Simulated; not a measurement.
# Pb2V6, PBE: a self-consistent calculation at fixed positions

Program: an electronic-structure code (development build), plane waves with its own PAW datasets. The cell is strained, with displaced atoms. It was generated, and needn't be a real material.

## Input

Lengths are in Å, energies in eV and positions fractional. Keys for the starting density, mixing and convergence are left out.

```yaml
crystal:
  lattice:
    - [4.913012, -0.044497, 0.014009]
    - [-0.044497, 4.860982, 0.006236]
    - [0.014009, 0.006236, 4.906489]
  atoms:
    - { symbol: Pb, position: [0.003469, 0.981132, 0.998524] }
    - { symbol: Pb, position: [0.509463, 0.506526, 0.493578] }
    - { symbol: V, position: [0.236643, 0.971655, 0.524843], spin: 2, spin_axis: [-0.3293, -0.12585, 0.9358] }
    - { symbol: V, position: [0.502485, 0.72152, 0.035248], spin: 2, spin_axis: [-0.25563, -0.61741, -0.74395] }
    - { symbol: V, position: [0.748149, 0.003292, 0.510646], spin: 2, spin_axis: [0.32965, 0.54644, -0.76989] }
    - { symbol: V, position: [0.516538, 0.245934, 0.016899], spin: 2, spin_axis: [-0.75974, -0.32518, -0.56307] }
    - { symbol: V, position: [0.020982, 0.487943, 0.745609], spin: 2, spin_axis: [-0.75642, 0.64107, -0.12983] }
    - { symbol: V, position: [0.008198, 0.478274, 0.251328], spin: 2, spin_axis: [0.26664, -0.12192, -0.95605] }
kpoints:
  mp_grid: { grid: [4, 4, 4], shift: [0.5, 0.0, 0.5] }
magnetization:
  noncollinear: true
  spin_orbit: false
scf:
  occupations: { method: cold, width: 0.2859 }
hamiltonian:
  pseudopotentials: { kind: paw }
  xc: pbe
basis:
  ecutwfc: 420
```

## Result

- Free energy: -41284.2708 eV per cell, -5160.5338 eV per atom (its zero depends on the PAW datasets)
- Energy extrapolated to zero smearing: -41284.3005 eV per cell
- Valence electrons: 106
- k-points at the start of the run: 64
- Spin: spinor wavefunctions, with every site's spin moment under 0.01 μB

Electrons near each atom are the smooth valence density's integral over a sphere (radii in Å: Pb 1.40, V 1.40). The spheres may overlap, only waves up to 11 Å⁻¹ are summed, and the values aren't ionic charges.

| Atom | Electrons |
|---|---|
| Pb 1 | 12.64 |
| Pb 2 | 12.69 |
| V 3 | 12.50 |
| V 4 | 12.58 |
| V 5 | 12.48 |
| V 6 | 12.48 |
| V 7 | 12.49 |
| V 8 | 12.51 |

Long-wave Fourier components of the smooth valence density, as the integral over the cell of the density times exp(-iG·r), in electrons:

| h k l | d, Å | Re | Im |
|---|---|---|---|
| 1 0 0 | 4.912 | 0.76 | -0.25 |
| 0 0 1 | 4.906 | -0.56 | -1.47 |
| 0 1 0 | 4.860 | -1.78 | 0.95 |
| 1 -1 0 | 3.487 | -1.58 | 2.24 |
| 1 0 1 | 3.482 | -0.25 | 3.83 |
| 1 0 -1 | 3.462 | -3.74 | -3.19 |
| 0 1 1 | 3.458 | -1.94 | 1.71 |
| 0 1 -1 | 3.448 | -2.40 | -3.80 |
| 1 1 0 | 3.424 | 3.35 | 0.11 |
| 1 -1 1 | 2.845 | 3.21 | -1.83 |
| 1 -1 -1 | 2.839 | 0.28 | -0.70 |
| 1 1 1 | 2.816 | -1.32 | 1.00 |
| 1 1 -1 | 2.800 | 1.47 | 1.51 |
| 2 0 0 | 2.456 | 25.6 | -6.58 |

This state isn't known to be the ground state.
